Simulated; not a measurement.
# S3Tl2Pt4, RPBE: a self-consistent calculation at fixed positions

Program: an electronic-structure code (development build), plane waves with its own PAW datasets. The cell is a crystal's, with a point defect. It was generated, and needn't be a real material.

## Input

Lengths are in Å, energies in eV and positions fractional. Keys for the starting density, mixing and convergence are left out.

```yaml
crystal:
  lattice:
    - [-1.924903, 1.934634, 6.672007]
    - [3.897622, -0.0152, 0.018196]
    - [-0.0304, 7.609507, 0.028479]
  atoms:
    - { symbol: S, position: [0.696707, 0.357022, 0.333359] }
    - { symbol: S, position: [0.685726, 0.328834, 0.828629] }
    - { symbol: S, position: [0.302484, 0.652143, 0.172483] }
    - { symbol: Tl, position: [0.995415, 0.95226, 0.985538] }
    - { symbol: Tl, position: [0.019659, 0.085049, 0.510663] }
    - { symbol: Pt, position: [0.503707, 0.24327, 0.611213] }
    - { symbol: Pt, position: [0.465954, 0.273484, 0.141277] }
    - { symbol: Pt, position: [0.544235, 0.795535, 0.845269] }
    - { symbol: Pt, position: [0.479744, 0.754469, 0.370657] }
kpoints:
  mp_grid: { grid: [3, 5, 3], shift: [0.5, 0.0, 0.0] }
magnetization:
  spin_polarized: false
scf:
  occupations: { method: gaussian, width: 0.0257 }
  lower_state_search: "off"
hamiltonian:
  pseudopotentials: { kind: paw }
  xc: rpbe
total_charge: -1
basis:
  ecutwfc: 420
```

## Result

- Free energy: -75766.8361 eV per cell, -8418.5373 eV per atom (its zero depends on the PAW datasets)
- Energy extrapolated to zero smearing: -75766.8348 eV per cell
- Valence electrons: 117
- k-points at the start of the run: 23
- Spin: not polarised

Electrons near each atom are the smooth valence density's integral over a sphere (radii in Å: S 1.32, Tl 1.40, Pt 1.40). The spheres may overlap, only waves up to 11 Å⁻¹ are summed, and the values aren't ionic charges.

| Atom | Electrons |
|---|---|
| S 1 | 5.74 |
| S 2 | 6.12 |
| S 3 | 6.04 |
| Tl 4 | 11.19 |
| Tl 5 | 11.21 |
| Pt 6 | 17.33 |
| Pt 7 | 17.57 |
| Pt 8 | 17.51 |
| Pt 9 | 17.41 |

Long-wave Fourier components of the smooth valence density, as its integral over the cell times exp(-iG·r), in electrons:

| h k l | d, Å | Re | Im |
|---|---|---|---|
| 0 0 1 | 7.303 | -2.06 | -3.20 |
| 1 0 0 | 6.674 | -46.3 | 2.88 |
| 1 0 1 | 5.805 | -7.85 | 4.06 |
| 1 0 -1 | 4.355 | 13.7 | -2.04 |
| 0 1 0 | 3.751 | 12.1 | -5.04 |
| 1 -1 0 | 3.732 | 11.3 | -0.95 |
| 1 0 2 | 3.666 | 11.4 | -2.92 |
| 0 0 2 | 3.652 | 5.08 | 2.83 |
| 1 -1 1 | 3.449 | 3.67 | -3.24 |
| 0 1 1 | 3.434 | 0.57 | 14.8 |
| 2 0 1 | 3.420 | 8.47 | 3.83 |
| 2 0 0 | 3.337 | 52.2 | -2.45 |
| 0 1 -1 | 3.247 | 0.14 | -0.17 |
| 1 -1 -1 | 3.210 | 4.15 | -2.92 |

This state isn't known to be the ground state.
